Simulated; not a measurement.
# F8V2, a composed functional: a self-consistent calculation at fixed positions

Program: an electronic-structure code (development build), plane waves with its own PAW datasets. The cell is strained, with displaced atoms. It was generated, and needn't be a real material.

## Input

Lengths are in Å, energies in eV and positions fractional. Keys for the starting density, mixing and convergence are left out.

```yaml
crystal:
  lattice:
    - [2.69663, 0.03141, -4.666384]
    - [-0.004126, 5.200484, -0.037614]
    - [2.690339, -0.035704, 4.662177]
  atoms:
    - { symbol: F, position: [0.662669, 0.419095, 0.347706] }
    - { symbol: F, position: [0.833067, 0.913804, 0.643349] }
    - { symbol: F, position: [0.343417, 0.581807, 0.650742] }
    - { symbol: F, position: [0.156766, 0.075614, 0.351706] }
    - { symbol: V, position: [0.009372, 0.992201, 0.999916] }
    - { symbol: V, position: [0.488651, 0.495631, 0.995586] }
    - { symbol: F, position: [0.168349, 0.302423, 0.928875] }
    - { symbol: F, position: [0.330324, 0.781549, 0.076425] }
    - { symbol: F, position: [0.830803, 0.705744, 0.062787] }
    - { symbol: F, position: [0.67341, 0.203197, 0.932563] }
kpoints:
  mp_grid: { grid: [3, 2, 3], shift: [0, 0, 0] }
magnetization:
  spin_polarized: false
scf:
  occupations: { method: fermi_dirac }
hamiltonian:
  pseudopotentials: { kind: paw }
  xc:
    exchange: pbe
    correlation: pbe
    exx: { coeff: 0.443, omega: 0.144 }
basis:
  ecutwfc: 420
```

## Result

The hybrid ran on the mesh above. Its free energy and density were then corrected to a 4×4×4 mesh, by adding the change that a PBE run showed between the two meshes.

- Free energy: -12289.4795 eV per cell, -1228.9480 eV per atom (its zero depends on the PAW datasets)
- Valence electrons: 82
- k-points at the start of the run: 10
- Spin: not polarised

Electrons near each atom are the smooth valence density's integral over a sphere (radii in Å: F 0.96, V 1.40). The spheres may overlap, only waves up to 11 Å⁻¹ are summed, and the values aren't ionic charges.

| Atom | Electrons |
|---|---|
| F 1 | 6.79 |
| F 2 | 6.79 |
| F 3 | 6.80 |
| F 4 | 6.80 |
| V 5 | 13.94 |
| V 6 | 14.21 |
| F 7 | 6.82 |
| F 8 | 6.82 |
| F 9 | 6.80 |
| F 10 | 6.80 |

Long-wave Fourier components of the smooth valence density, as the integral over the cell of the density times exp(-iG·r), in electrons:

| h k l | d, Å | Re | Im |
|---|---|---|---|
| 0 1 0 | 5.200 | -0.68 | 0.88 |
| 1 0 0 | 4.668 | 0.12 | -0.79 |
| 1 0 -1 | 4.664 | 0.41 | -0.81 |
| 0 0 1 | 4.662 | 27.9 | 0.11 |
| 1 1 -1 | 3.497 | 24.7 | 2.34 |
| 0 1 -1 | 3.486 | -1.24 | 0.52 |
| 1 1 0 | 3.484 | 25.4 | 1.21 |
| 1 -1 0 | 3.464 | 25.0 | 0.30 |
| 0 1 1 | 3.457 | -0.61 | -0.41 |
| 1 -1 -1 | 3.447 | 24.1 | -0.57 |
| 2 0 -1 | 2.695 | 17.4 | 0.16 |
| 1 0 1 | 2.693 | 0.01 | -1.24 |
| 1 0 -2 | 2.691 | 0.93 | -0.49 |
| 0 2 0 | 2.600 | 7.69 | 1.00 |

This state isn't known to be the ground state.
